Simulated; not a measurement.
# OC2SiH8, r2SCAN: a self-consistent calculation at fixed positions

Program: an electronic-structure code (development build), plane waves with its own PAW datasets. The system is an isolated atom, molecule or cluster in a periodic box.

## Input

Lengths are in Å, energies in eV and positions fractional. Keys for the starting density, mixing and convergence are left out.

```yaml
crystal:
  lattice:
    - [13.12561, 0.0, 0.0]
    - [0.0, 14.512609, 0.0]
    - [0.0, 0.0, 13.983424]
  atoms:
    - { symbol: O, position: [0.429762792, 0.347816403, 0.571147295] }
    - { symbol: C, position: [0.510327652, 0.40444872, 0.525940519] }
    - { symbol: Si, position: [0.448606198, 0.506527359, 0.472048792] }
    - { symbol: C, position: [0.552856027, 0.584390403, 0.431060582] }
    - { symbol: H, position: [0.427040049, 0.372501256, 0.639020913] }
    - { symbol: H, position: [0.566752888, 0.42384448, 0.580255956] }
    - { symbol: H, position: [0.543615688, 0.361759645, 0.478299532] }
    - { symbol: H, position: [0.398070345, 0.554518546, 0.545116688] }
    - { symbol: H, position: [0.384570579, 0.477637495, 0.395411839] }
    - { symbol: H, position: [0.528603873, 0.652183597, 0.416064745] }
    - { symbol: H, position: [0.577923384, 0.561517076, 0.360979087] }
    - { symbol: H, position: [0.615429421, 0.584931132, 0.478065681] }
kpoints:
  mp_grid: { grid: [1, 1, 1], shift: [0.0, 0.0, 0.0] }
magnetization:
  spin_polarized: false
scf:
  occupations: { method: fermi_dirac }
  lower_state_search: "off"
hamiltonian:
  pseudopotentials: { kind: paw }
  xc: r2scan
basis:
  ecutwfc: 500
```

## Result

- Free energy: -1838.3845 eV per cell, -153.1987 eV per atom (its zero depends on the PAW datasets)
- Energy extrapolated to zero smearing: -1838.3845 eV per cell
- Valence electrons: 26
- k-points at the start of the run: 1
- Spin: not polarised

Electrons near each atom are the smooth valence density's integral over a sphere (radii in Å: O 0.95, C 1.06, Si 1.40, H 0.66). The spheres may overlap, only waves up to 11 Å⁻¹ are summed, and the values aren't ionic charges.

| Atom | Electrons |
|---|---|
| O 1 | 5.88 |
| C 2 | 4.66 |
| Si 3 | 4.48 |
| C 4 | 4.63 |
| H 5 | 0.95 |
| H 6 | 0.88 |
| H 7 | 0.99 |
| H 8 | 0.79 |
| H 9 | 0.77 |
| H 10 | 0.91 |
| H 11 | 0.88 |
| H 12 | 0.92 |

Long-wave Fourier components of the smooth valence density, as its integral over the cell times exp(-iG·r), in electrons:

| h k l | d, Å | Re | Im |
|---|---|---|---|
| 0 1 0 | 14.513 | -20.1 | -5.00 |
| 0 0 1 | 13.983 | -23.1 | 0.25 |
| 1 0 0 | 13.126 | -23.2 | -2.02 |
| 0 1 1 | 10.070 | 22.4 | 5.24 |
| 0 1 -1 | 10.070 | 13.5 | 3.89 |
| 1 1 0 | 9.735 | 14.9 | 5.84 |
| 1 -1 0 | 9.735 | 20.9 | -3.39 |
| 1 0 1 | 9.570 | 22.5 | 1.47 |
| 1 0 -1 | 9.570 | 18.8 | 2.03 |
| 1 1 1 | 7.989 | -18.5 | -6.23 |
| 1 1 -1 | 7.989 | -8.30 | -4.39 |
| 1 -1 1 | 7.989 | -15.6 | 3.01 |
| 1 -1 -1 | 7.989 | -21.4 | 3.29 |
| 0 2 0 | 7.256 | 7.05 | 5.12 |

This state isn't known to be the ground state.
